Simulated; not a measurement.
# Dy2Au6, PBE +U: a self-consistent calculation at fixed positions

Program: an electronic-structure code (development build), plane waves with its own PAW datasets. The cell is a known structure type with other elements put in, at an estimated volume. It was generated, and needn't be a real material.

## Input

Lengths are in Å, energies in eV and positions fractional. Keys for the starting density, mixing and convergence are left out.

```yaml
crystal:
  lattice:
    - [6.37373627, 0.0, 0.0]
    - [0.0, 4.94794041, 0.0]
    - [0.0, 0.0, 5.04956885]
  atoms:
    - { symbol: Dy, position: [0.0, 0.0, 0.655], spin: 5.0 }
    - { symbol: Dy, position: [0.5, 0.5, 0.345], spin: -5.0 }
    - { symbol: Au, position: [0.0, 0.5, 0.345], spin: 0.0 }
    - { symbol: Au, position: [0.5, 0.0, 0.655], spin: 0.0 }
    - { symbol: Au, position: [0.25, 0.0, 0.155], spin: 0.0 }
    - { symbol: Au, position: [0.75, 0.0, 0.155], spin: 0.0 }
    - { symbol: Au, position: [0.75, 0.5, 0.845], spin: 0.0 }
    - { symbol: Au, position: [0.25, 0.5, 0.845], spin: 0.0 }
kpoints:
  mp_grid: { grid: [3, 4, 4], shift: [0.0, 0.5, 0.0] }
magnetization:
  spin_polarized: true
scf:
  occupations: { method: gaussian, width: 0.2646 }
hamiltonian:
  pseudopotentials: { kind: paw }
  xc: pbe
  hubbard:
    projectors: all-electron-ortho-atomic
    sites: [{ species: Dy, l: f, u_eff: 4.56 }]
basis:
  ecutwfc: 420
```

## Result

- Free energy: -100110.9762 eV per cell, -12513.8720 eV per atom (its zero depends on the PAW datasets)
- Energy extrapolated to zero smearing: -100110.9157 eV per cell
- Valence electrons: 154
- k-points at the start of the run: 24 (the crystal's symmetry wasn't imposed)
- Spin: collinear
- Total spin moment of the cell: about 0.0 μB

Electrons near each atom are the smooth valence density's integral over a sphere (radii in Å: Dy 1.40, Au 1.40). The spheres may overlap, only waves up to 11 Å⁻¹ are summed, and the values aren't ionic charges. The spin moments are the program's own, from other spheres that don't overlap.

| Atom | Electrons | Spin moment, μB |
|---|---|---|
| Dy 1 | 17.76 | 5.02 |
| Dy 2 | 17.76 | -5.02 |
| Au 3 | 17.85 | 0.00 |
| Au 4 | 17.85 | 0.00 |
| Au 5 | 17.87 | 0.00 |
| Au 6 | 17.87 | 0.00 |
| Au 7 | 17.87 | 0.00 |
| Au 8 | 17.87 | 0.00 |

Long-wave Fourier components of the smooth valence density, as its integral over the cell times exp(-iG·r), in electrons:

| h k l | d, Å | Re | Im |
|---|---|---|---|
| 0 0 1 | 5.050 | -0.65 | 0.00 |
| 1 0 1 | 3.958 | 0.00 | 0.86 |
| 1 0 -1 | 3.958 | 0.00 | -0.86 |
| 1 1 0 | 3.909 | 1.08 | 0.00 |
| 1 -1 0 | 3.909 | 1.08 | 0.00 |
| 0 1 1 | 3.534 | 0.00 | 0.84 |
| 0 1 -1 | 3.534 | 0.00 | -0.85 |
| 2 0 0 | 3.187 | 1.38 | 0.00 |
| 1 1 1 | 3.091 | -0.74 | 0.00 |
| 1 1 -1 | 3.091 | -0.75 | 0.00 |
| 1 -1 1 | 3.091 | -0.75 | 0.00 |
| 1 -1 -1 | 3.091 | -0.74 | 0.00 |
| 2 0 1 | 2.695 | -48.4 | 0.00 |
| 2 0 -1 | 2.695 | -48.4 | 0.00 |

This state isn't known to be the ground state. An open f shell has many self-consistent states, and a run often ends in a higher one.
